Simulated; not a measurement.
# Ge8Ca4Be8, a composed functional: a self-consistent calculation at fixed positions

Program: an electronic-structure code (development build), plane waves with its own PAW datasets. The cell is disordered. It was generated, and needn't be a real material.

## Input

Lengths are in Å, energies in eV and positions fractional. Keys for the starting density, mixing and convergence are left out.

```yaml
crystal:
  lattice:
    - [7.352967, -0.474348, -0.436268]
    - [0.328642, 6.906848, -1.0918]
    - [-0.142745, 0.695741, 6.934154]
  atoms:
    - { symbol: Ge, position: [0.762354, 0.906425, 0.075259] }
    - { symbol: Ge, position: [0.185054, 0.94687, 0.080157] }
    - { symbol: Ge, position: [0.431807, 0.695337, 0.223712] }
    - { symbol: Ge, position: [0.951178, 0.974409, 0.79124] }
    - { symbol: Ca, position: [0.909068, 0.50137, 0.898235] }
    - { symbol: Ca, position: [0.314565, 0.646152, 0.817795] }
    - { symbol: Ca, position: [0.567417, 0.252207, 0.195805] }
    - { symbol: Ca, position: [0.666419, 0.734564, 0.581084] }
    - { symbol: Be, position: [0.695147, 0.177071, 0.837388] }
    - { symbol: Be, position: [0.746802, 0.604332, 0.22362] }
    - { symbol: Be, position: [0.83557, 0.407356, 0.458305] }
    - { symbol: Be, position: [0.236407, 0.551087, 0.435017] }
    - { symbol: Ge, position: [0.418371, 0.022342, 0.700793] }
    - { symbol: Ge, position: [0.112866, 0.299046, 0.608354] }
    - { symbol: Ge, position: [0.110245, 0.862057, 0.492575] }
    - { symbol: Ge, position: [0.964871, 0.182289, 0.234171] }
    - { symbol: Be, position: [0.195024, 0.401004, 0.151446] }
    - { symbol: Be, position: [0.301688, 0.264564, 0.896085] }
    - { symbol: Be, position: [0.276151, 0.123415, 0.377768] }
    - { symbol: Be, position: [0.74376, 0.113141, 0.525849] }
kpoints:
  mp_grid: { grid: [3, 3, 3], shift: [0.0, 0.5, 0.5] }
magnetization:
  spin_polarized: false
scf:
  occupations: { method: cold, width: 0.0179 }
  lower_state_search: "off"
hamiltonian:
  pseudopotentials: { kind: paw }
  xc: { exchange: rpbe, correlation: none }
basis:
  ecutwfc: 420
```

## Result

- Free energy: -41971.7796 eV per cell, -2098.5890 eV per atom (its zero depends on the PAW datasets)
- Energy extrapolated to zero smearing: -41971.7790 eV per cell
- Valence electrons: 168
- k-points at the start of the run: 14
- Spin: not polarised

Electrons near each atom are the smooth valence density's integral over a sphere (radii in Å: Ge 1.40, Ca 1.40, Be 1.31). The spheres may overlap, only waves up to 11 Å⁻¹ are summed, and the values aren't ionic charges.

| Atom | Electrons |
|---|---|
| Ge 1 | 12.97 |
| Ge 2 | 12.99 |
| Ge 3 | 12.92 |
| Ge 4 | 13.11 |
| Ca 5 | 8.54 |
| Ca 6 | 8.59 |
| Ca 7 | 8.59 |
| Ca 8 | 8.57 |
| Be 9 | 1.78 |
| Be 10 | 1.79 |
| Be 11 | 1.90 |
| Be 12 | 1.85 |
| Ge 13 | 12.97 |
| Ge 14 | 13.07 |
| Ge 15 | 12.89 |
| Ge 16 | 13.05 |
| Be 17 | 1.85 |
| Be 18 | 1.86 |
| Be 19 | 1.92 |
| Be 20 | 1.69 |

Long-wave Fourier components of the smooth valence density, as its integral over the cell times exp(-iG·r), in electrons:

| h k l | d, Å | Re | Im |
|---|---|---|---|
| 1 0 0 | 7.354 | 19.4 | -12.9 |
| 0 1 0 | 6.988 | 36.2 | 10.8 |
| 0 0 1 | 6.933 | 6.03 | 1.21 |
| 1 0 -1 | 5.277 | -8.76 | 3.69 |
| 1 -1 0 | 5.097 | 9.75 | 14.0 |
| 0 1 -1 | 5.072 | 8.21 | 1.17 |
| 1 1 0 | 5.035 | 14.8 | -18.1 |
| 1 0 1 | 4.840 | 5.16 | 18.9 |
| 0 1 1 | 4.784 | 3.13 | 6.70 |
| 1 1 -1 | 4.285 | 15.5 | 32.5 |
| 1 -1 -1 | 4.141 | -8.67 | 3.45 |
| 1 -1 1 | 4.074 | 6.00 | -0.90 |
| 1 1 1 | 3.891 | 1.83 | -14.7 |
| 2 0 0 | 3.677 | 9.66 | 1.15 |

This state isn't known to be the ground state.
